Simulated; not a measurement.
# BiAuCs2Br6, r2SCAN with spin-orbit coupling: a self-consistent calculation at fixed positions

Program: an electronic-structure code (development build), plane waves with its own PAW datasets. The cell is a known structure type with other elements put in, then strained and with its atoms displaced. It was generated, and needn't be a real material.

## Input

Lengths are in Å, energies in eV and positions fractional. Keys for the starting density, mixing and convergence are left out.

```yaml
crystal:
  lattice:
    - [-0.178331, 5.503802, 5.435015]
    - [5.390982, -0.185888, 5.442572]
    - [5.417218, 5.537595, -0.212124]
  atoms:
    - { symbol: Bi, position: [0.034661, 0.017638, 0.933099] }
    - { symbol: Au, position: [0.484617, 0.506627, 0.548268] }
    - { symbol: Cs, position: [0.250082, 0.213002, 0.25475] }
    - { symbol: Cs, position: [0.741008, 0.751039, 0.771537] }
    - { symbol: Br, position: [0.253262, 0.736141, 0.290387] }
    - { symbol: Br, position: [0.251354, 0.768913, 0.767546] }
    - { symbol: Br, position: [0.714874, 0.280621, 0.725924] }
    - { symbol: Br, position: [0.7636, 0.242687, 0.268344] }
    - { symbol: Br, position: [0.262424, 0.308983, 0.762319] }
    - { symbol: Br, position: [0.733821, 0.770984, 0.264818] }
kpoints:
  mp_grid: { grid: [3, 3, 3], shift: [0.0, 0.0, 0.0] }
magnetization:
  noncollinear: true
  spin_orbit: true
scf:
  occupations: { method: fermi_dirac }
hamiltonian:
  pseudopotentials: { kind: paw_fr }
  xc: r2scan
basis:
  ecutwfc: 500
```

## Result

- Free energy: -53607.1756 eV per cell, -5360.7176 eV per atom (its zero depends on the PAW datasets)
- Energy extrapolated to zero smearing: -53607.1641 eV per cell
- Valence electrons: 94
- k-points at the start of the run: 14
- Spin: spinor wavefunctions, with every site's spin moment under 0.01 μB

Electrons near each atom are the smooth valence density's integral over a sphere (radii in Å: Bi 1.40, Au 1.40, Cs 1.40, Br 1.40). The spheres may overlap, only waves up to 11 Å⁻¹ are summed, and the values aren't ionic charges.

| Atom | Electrons |
|---|---|
| Bi 1 | 12.86 |
| Au 2 | 18.02 |
| Cs 3 | 6.68 |
| Cs 4 | 6.67 |
| Br 5 | 6.08 |
| Br 6 | 6.37 |
| Br 7 | 6.28 |
| Br 8 | 6.09 |
| Br 9 | 6.28 |
| Br 10 | 6.07 |

Long-wave Fourier components of the smooth valence density, as its integral over the cell times exp(-iG·r), in electrons:

| h k l | d, Å | Re | Im |
|---|---|---|---|
| 0 0 1 | 6.511 | -6.38 | 9.83 |
| 0 1 0 | 6.467 | -4.74 | -0.21 |
| 1 0 0 | 6.461 | -6.86 | -4.29 |
| 1 1 1 | 6.187 | -9.55 | 5.55 |
| 1 0 1 | 5.609 | 26.5 | -3.29 |
| 1 1 0 | 5.539 | 26.6 | -2.54 |
| 0 1 1 | 5.489 | 24.7 | -5.38 |
| 0 1 -1 | 4.022 | 23.5 | 2.46 |
| 1 -1 0 | 3.980 | 24.5 | 1.20 |
| 1 0 -1 | 3.975 | 21.5 | 0.51 |
| 1 1 2 | 3.868 | 21.0 | -2.98 |
| 2 1 1 | 3.864 | 24.8 | -2.87 |
| 1 2 1 | 3.827 | 25.0 | 2.95 |
| 1 -1 1 | 3.425 | -1.21 | 5.23 |

This state isn't known to be the ground state.
